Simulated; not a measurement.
# Cr2B6Ce, PBE +U: a self-consistent calculation at fixed positions

Program: an electronic-structure code (development build), plane waves with its own PAW datasets. The cell is strained, with displaced atoms. It was generated, and needn't be a real material.

## Input

Lengths are in Å, energies in eV and positions fractional. Keys for the starting density, mixing and convergence are left out.

```yaml
crystal:
  lattice:
    - [-0.001477, 0.001618, 3.072599]
    - [3.245946, -4.12984, 1.532568]
    - [3.268026, 4.146088, -1.535693]
  atoms:
    - { symbol: Cr, position: [0.1494, 0.852249, 0.162364] }
    - { symbol: Cr, position: [0.849039, 0.156224, 0.861305] }
    - { symbol: B, position: [0.332229, 0.84787, 0.532681] }
    - { symbol: B, position: [0.698046, 0.114583, 0.47052] }
    - { symbol: B, position: [0.666221, 0.539112, 0.882645] }
    - { symbol: B, position: [0.319442, 0.463488, 0.134251] }
    - { symbol: B, position: [0.518218, 0.85829, 0.855718] }
    - { symbol: B, position: [0.527841, 0.133215, 0.124715] }
    - { symbol: Ce, position: [0.007198, 0.504838, 0.517975] }
kpoints:
  mp_grid: { grid: [6, 4, 4], shift: [0.0, 0.0, 0.5] }
magnetization:
  spin_polarized: true
scf:
  occupations: { method: fermi_dirac, width: 0.0232 }
hamiltonian:
  pseudopotentials: { kind: paw }
  xc: pbe
  hubbard:
    projectors: all-electron-ortho-atomic
    sites: [{ species: Ce, l: f, u_eff: 6.81 }]
basis:
  ecutwfc: 420
```

## Result

- Free energy: -14264.3301 eV per cell, -1584.9256 eV per atom (its zero depends on the PAW datasets)
- Energy extrapolated to zero smearing: -14264.3261 eV per cell
- Valence electrons: 58
- k-points at the start of the run: 48
- Spin: collinear
- Total spin moment of the cell: about 1.2 μB

Electrons near each atom are the smooth valence density's integral over a sphere (radii in Å: Cr 1.40, B 1.15, Ce 1.40). The spheres may overlap, only waves up to 11 Å⁻¹ are summed, and the values aren't ionic charges. The spin moments are the program's own, from other spheres that don't overlap.

| Atom | Electrons | Spin moment, μB |
|---|---|---|
| Cr 1 | 14.33 | 0.12 |
| Cr 2 | 14.39 | 0.12 |
| B 3 | 3.23 | 0.00 |
| B 4 | 2.98 | 0.00 |
| B 5 | 3.17 | 0.00 |
| B 6 | 3.09 | 0.00 |
| B 7 | 3.57 | 0.00 |
| B 8 | 3.54 | 0.00 |
| Ce 9 | 9.93 | 0.79 |

Eigenvalues of the Hubbard occupation matrices (spin up; spin down):

- Ce 9 4f: 0.01 0.01 0.01 0.01 0.02 0.02 0.88; 0.01 0.01 0.01 0.01 0.02 0.02 0.02

Long-wave Fourier components of the smooth valence density, as its integral over the cell times exp(-iG·r), in electrons:

| h k l | d, Å | Re | Im |
|---|---|---|---|
| 0 0 1 | 5.131 | 7.41 | -0.02 |
| 0 1 0 | 5.107 | 7.02 | 0.37 |
| 0 1 -1 | 4.139 | -0.23 | -0.27 |
| 0 1 1 | 3.257 | 19.4 | -2.95 |
| 1 0 0 | 2.881 | 10.1 | 0.31 |
| 1 1 -1 | 2.880 | 9.29 | 1.06 |
| 1 0 -1 | 2.780 | 13.6 | 1.60 |
| 1 1 0 | 2.778 | 14.1 | 0.12 |
| 0 0 2 | 2.566 | -0.41 | -0.04 |
| 0 2 0 | 2.553 | -1.08 | -0.01 |
| 0 1 -2 | 2.545 | -16.2 | -2.56 |
| 0 2 -1 | 2.536 | -16.5 | -0.36 |
| 1 0 1 | 2.310 | -9.04 | 0.74 |
| 1 1 -2 | 2.309 | -9.06 | -0.88 |

This state isn't known to be the ground state. An open f shell has many self-consistent states, and a run often ends in a higher one.
